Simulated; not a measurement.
# CaNi2P2, a composed functional: a self-consistent calculation at fixed positions

Program: an electronic-structure code (development build), plane waves with its own PAW datasets. The cell is a known structure type with other elements put in, then strained and with its atoms displaced. It was generated, and needn't be a real material.

## Input

Lengths are in Å, energies in eV and positions fractional. Keys for the starting density, mixing and convergence are left out.

```yaml
crystal:
  lattice:
    - [0.060109, 3.76258, -0.057477]
    - [3.792626, 0.060109, 0.013716]
    - [1.909727, 1.981077, -4.661827]
  atoms:
    - { symbol: Ca, position: [0.008442, 0.997176, 0.984925] }
    - { symbol: Ni, position: [0.738591, 0.261339, 0.512185], spin: 2.0 }
    - { symbol: Ni, position: [0.263895, 0.755502, 0.502714], spin: 2.0 }
    - { symbol: P, position: [0.376866, 0.408248, 0.244516] }
    - { symbol: P, position: [0.624908, 0.638545, 0.76494] }
kpoints:
  mp_grid: { grid: [3, 3, 2], shift: [0, 0, 0] }
magnetization:
  spin_polarized: true
scf:
  occupations: { method: gaussian, width: 0.0251 }
hamiltonian:
  pseudopotentials: { kind: paw }
  xc:
    exchange: pbe
    correlation: pbe
    exx: [{ coeff: 0.304, omega: 1.19 }, { coeff: 0.07 }]
basis:
  ecutwfc: 420
```

## Result

The hybrid ran on the mesh above. Its free energy and density were then corrected to a 5×5×4 mesh, by adding the change that a PBE run showed between the two meshes.

- Free energy: -15009.1818 eV per cell, -3001.8364 eV per atom (its zero depends on the PAW datasets)
- Valence electrons: 56
- k-points at the start of the run: 10
- Spin: collinear, with every site's spin moment under 0.01 μB

Electrons near each atom are the smooth valence density's integral over a sphere (radii in Å: Ca 1.40, Ni 1.38, P 1.39). The spheres may overlap, only waves up to 11 Å⁻¹ are summed, and the values aren't ionic charges.

| Atom | Electrons |
|---|---|
| Ca 1 | 8.77 |
| Ni 2 | 18.36 |
| Ni 3 | 18.37 |
| P 4 | 5.18 |
| P 5 | 5.23 |

Long-wave Fourier components of the smooth valence density, as its integral over the cell times exp(-iG·r), in electrons:

| h k l | d, Å | Re | Im |
|---|---|---|---|
| 0 0 1 | 4.638 | -23.8 | 2.20 |
| 1 0 1 | 3.522 | 4.32 | 0.31 |
| 0 1 0 | 3.519 | 2.36 | 0.68 |
| 0 1 1 | 3.500 | 4.47 | 1.18 |
| 1 0 0 | 3.448 | 0.73 | -0.30 |
| 1 1 1 | 2.713 | -18.0 | 2.59 |
| 1 -1 0 | 2.628 | -18.0 | -1.13 |
| 1 0 2 | 2.425 | 5.23 | 0.59 |
| 0 1 -1 | 2.405 | 5.38 | -0.48 |
| 0 1 2 | 2.387 | 3.69 | 0.95 |
| 1 1 2 | 2.359 | 28.1 | -3.00 |
| 1 0 -1 | 2.353 | 8.07 | -0.51 |
| 1 1 0 | 2.326 | 28.0 | -1.60 |
| 0 0 2 | 2.319 | 26.0 | -1.29 |

This state isn't known to be the ground state.
